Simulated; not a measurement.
# Fe4C4O12, PBE +U: a self-consistent calculation at fixed positions

Program: an electronic-structure code (development build), plane waves with its own PAW datasets. The cell matches entry 9016640 of the Crystallography Open Database, at 0.990 times its volume per atom.

## Input

Lengths are in Å, energies in eV and positions fractional. Keys for the starting density, mixing and convergence are left out.

```yaml
crystal:
  lattice:
    - [2.33040344, 1.34545414, 5.0867484]
    - [-2.33040344, 1.34545414, 5.0867484]
    - [0.0, -5.38183648, 10.1734968]
  atoms:
    - { symbol: Fe, position: [0.0, 0.0, 0.0], spin: 4.0 }
    - { symbol: Fe, position: [0.0, 0.0, 0.5], spin: 4.0 }
    - { symbol: Fe, position: [0.5, 0.5, 0.25], spin: -4.0 }
    - { symbol: Fe, position: [0.5, 0.5, 0.75], spin: -4.0 }
    - { symbol: C, position: [0.25, 0.25, 0.125] }
    - { symbol: C, position: [0.25, 0.25, 0.625] }
    - { symbol: C, position: [0.75, 0.75, 0.375] }
    - { symbol: C, position: [0.75, 0.75, 0.875] }
    - { symbol: O, position: [0.5241, 0.9759, 0.125] }
    - { symbol: O, position: [0.5241, 0.9759, 0.625] }
    - { symbol: O, position: [0.25, 0.5241, 0.48795] }
    - { symbol: O, position: [0.25, 0.5241, 0.98795] }
    - { symbol: O, position: [0.9759, 0.25, 0.26205] }
    - { symbol: O, position: [0.9759, 0.25, 0.76205] }
    - { symbol: O, position: [0.4759, 0.0241, 0.375] }
    - { symbol: O, position: [0.4759, 0.0241, 0.875] }
    - { symbol: O, position: [0.75, 0.4759, 0.01205] }
    - { symbol: O, position: [0.75, 0.4759, 0.51205] }
    - { symbol: O, position: [0.0241, 0.75, 0.23795] }
    - { symbol: O, position: [0.0241, 0.75, 0.73795] }
kpoints:
  mp_grid: { grid: [5, 5, 3], shift: [0.0, 0.0, 0.0] }
magnetization:
  spin_polarized: true
scf:
  occupations: { method: methfessel_paxton, width: 0.0498 }
hamiltonian:
  pseudopotentials: { kind: paw }
  xc: pbe
  hubbard:
    projectors: all-electron-ortho-atomic
    sites:
      - { species: Fe, l: d, u_eff: 4.84 }
      - { species: O, l: p, u_eff: 5.34 }
basis:
  ecutwfc: 420
```

## Result

- Free energy: -25699.6732 eV per cell, -1284.9837 eV per atom (its zero depends on the PAW datasets)
- Energy extrapolated to zero smearing: -25699.6732 eV per cell
- Valence electrons: 152
- k-points at the start of the run: 38
- Spin: collinear
- Total spin moment of the cell: about 0.0 μB

Electrons near each atom are the smooth valence density's integral over a sphere (radii in Å: Fe 1.40, C 1.06, O 0.95). The spheres may overlap, only waves up to 11 Å⁻¹ are summed, and the values aren't ionic charges. The spin moments are the program's own, from other spheres that don't overlap.

| Atom | Electrons | Spin moment, μB |
|---|---|---|
| Fe 1 | 15.26 | 3.52 |
| Fe 2 | 15.26 | 3.52 |
| Fe 3 | 15.26 | -3.52 |
| Fe 4 | 15.26 | -3.52 |
| C 5 | 6.00 | 0.00 |
| C 6 | 6.00 | 0.00 |
| C 7 | 6.00 | 0.00 |
| C 8 | 6.00 | 0.00 |
| O 9 | 6.06 | 0.00 |
| O 10 | 6.06 | 0.00 |
| O 11 | 6.06 | 0.00 |
| O 12 | 6.06 | 0.00 |
| O 13 | 6.06 | 0.00 |
| O 14 | 6.06 | 0.00 |
| O 15 | 6.06 | 0.00 |
| O 16 | 6.06 | 0.00 |
| O 17 | 6.06 | 0.00 |
| O 18 | 6.06 | 0.00 |
| O 19 | 6.06 | 0.00 |
| O 20 | 6.06 | 0.00 |

Long-wave Fourier components of the smooth valence density, as its integral over the cell times exp(-iG·r), in electrons:

| h k l | d, Å | Re | Im |
|---|---|---|---|
| 0 1 2 | 3.568 | 26.0 | 0.00 |
| 1 0 2 | 3.568 | 26.0 | 0.00 |
| 1 1 0 | 3.568 | 25.9 | 0.00 |
| 1 1 4 | 2.773 | 62.4 | 0.00 |
| 1 2 2 | 2.773 | 62.0 | 0.00 |
| 2 1 2 | 2.773 | 62.0 | 0.00 |
| 2 2 4 | 2.543 | -13.4 | 0.00 |
| 1 2 4 | 2.434 | 0.28 | 0.00 |
| 2 1 4 | 2.434 | -0.28 | 0.00 |
| 1 -1 0 | 2.330 | 25.2 | 0.00 |
| 0 1 -2 | 2.330 | 25.1 | 0.00 |
| 1 0 -2 | 2.330 | 25.1 | 0.00 |
| 0 2 2 | 2.119 | 30.4 | 0.00 |
| 2 0 2 | 2.119 | -30.4 | 0.00 |

This state isn't known to be the ground state.
